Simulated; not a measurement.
# Tl2Ti2P2S10, PBE: a self-consistent calculation at fixed positions

Program: an electronic-structure code (development build), plane waves with its own PAW datasets. The cell is strained, with displaced atoms. It was generated, and needn't be a real material.

## Input

Lengths are in Å, energies in eV and positions fractional. Keys for the starting density, mixing and convergence are left out.

```yaml
crystal:
  lattice:
    - [6.125328, 0.012422, 0.041267]
    - [-0.218676, 6.717329, 0.09018]
    - [-1.125256, -2.33705, 8.07146]
  atoms:
    - { symbol: Tl, position: [0.289622, 0.320988, 0.554117] }
    - { symbol: Tl, position: [0.73514, 0.686707, 0.463631] }
    - { symbol: Ti, position: [0.507004, 0.273678, 0.009601] }
    - { symbol: Ti, position: [0.493361, 0.717155, 0.998776] }
    - { symbol: P, position: [0.719066, 0.094572, 0.266414] }
    - { symbol: P, position: [0.264625, 0.918221, 0.743246] }
    - { symbol: S, position: [0.371039, 0.069026, 0.176758] }
    - { symbol: S, position: [0.60988, 0.950938, 0.824738] }
    - { symbol: S, position: [0.315426, 0.558506, 0.132118] }
    - { symbol: S, position: [0.661449, 0.436407, 0.864335] }
    - { symbol: S, position: [0.818748, 0.309361, 0.177102] }
    - { symbol: S, position: [0.14143, 0.696346, 0.82182] }
    - { symbol: S, position: [0.154002, 0.153187, 0.809023] }
    - { symbol: S, position: [0.856187, 0.826542, 0.187386] }
    - { symbol: S, position: [0.807926, 0.173206, 0.528526] }
    - { symbol: S, position: [0.244351, 0.81971, 0.490244] }
kpoints:
  mp_grid: { grid: [3, 3, 3], shift: [0.5, 0.0, 0.5] }
magnetization:
  spin_polarized: false
scf:
  occupations: { method: fermi_dirac }
  lower_state_search: "off"
hamiltonian:
  pseudopotentials: { kind: paw }
  xc: pbe
basis:
  ecutwfc: 420
```

## Result

- Free energy: -38427.0005 eV per cell, -2401.6875 eV per atom (its zero depends on the PAW datasets)
- Energy extrapolated to zero smearing: -38426.9884 eV per cell
- Valence electrons: 120
- k-points at the start of the run: 14
- Spin: not polarised

Electrons near each atom are the smooth valence density's integral over a sphere (radii in Å: Tl 1.40, Ti 1.40, P 1.39, S 1.32). The spheres may overlap, only waves up to 11 Å⁻¹ are summed, and the values aren't ionic charges.

| Atom | Electrons |
|---|---|
| Tl 1 | 11.18 |
| Tl 2 | 11.18 |
| Ti 3 | 11.57 |
| Ti 4 | 11.33 |
| P 5 | 5.70 |
| P 6 | 6.39 |
| S 7 | 5.44 |
| S 8 | 5.48 |
| S 9 | 5.48 |
| S 10 | 5.50 |
| S 11 | 5.74 |
| S 12 | 5.59 |
| S 13 | 5.93 |
| S 14 | 5.50 |
| S 15 | 5.31 |
| S 16 | 5.40 |

Long-wave Fourier components of the smooth valence density, as its integral over the cell times exp(-iG·r), in electrons:

| h k l | d, Å | Re | Im |
|---|---|---|---|
| 0 0 1 | 8.110 | 8.80 | 1.48 |
| 0 1 0 | 6.479 | 0.08 | -0.32 |
| 1 0 0 | 6.063 | -24.2 | -0.42 |
| 0 1 -1 | 5.877 | -2.57 | -1.47 |
| 1 0 -1 | 5.218 | -33.2 | -0.89 |
| 1 -1 0 | 4.580 | 8.00 | -2.65 |
| 1 0 1 | 4.560 | -6.34 | -0.10 |
| 0 1 1 | 4.513 | -0.15 | -0.01 |
| 1 1 -1 | 4.309 | 7.43 | 0.52 |
| 1 1 0 | 4.288 | -0.55 | 1.63 |
| 1 -1 1 | 4.135 | -7.18 | -0.21 |
| 0 0 2 | 4.055 | 19.3 | -3.27 |
| 0 1 -2 | 3.937 | -3.46 | 0.23 |
| 1 -1 -1 | 3.856 | -11.0 | -1.85 |

This state isn't known to be the ground state.
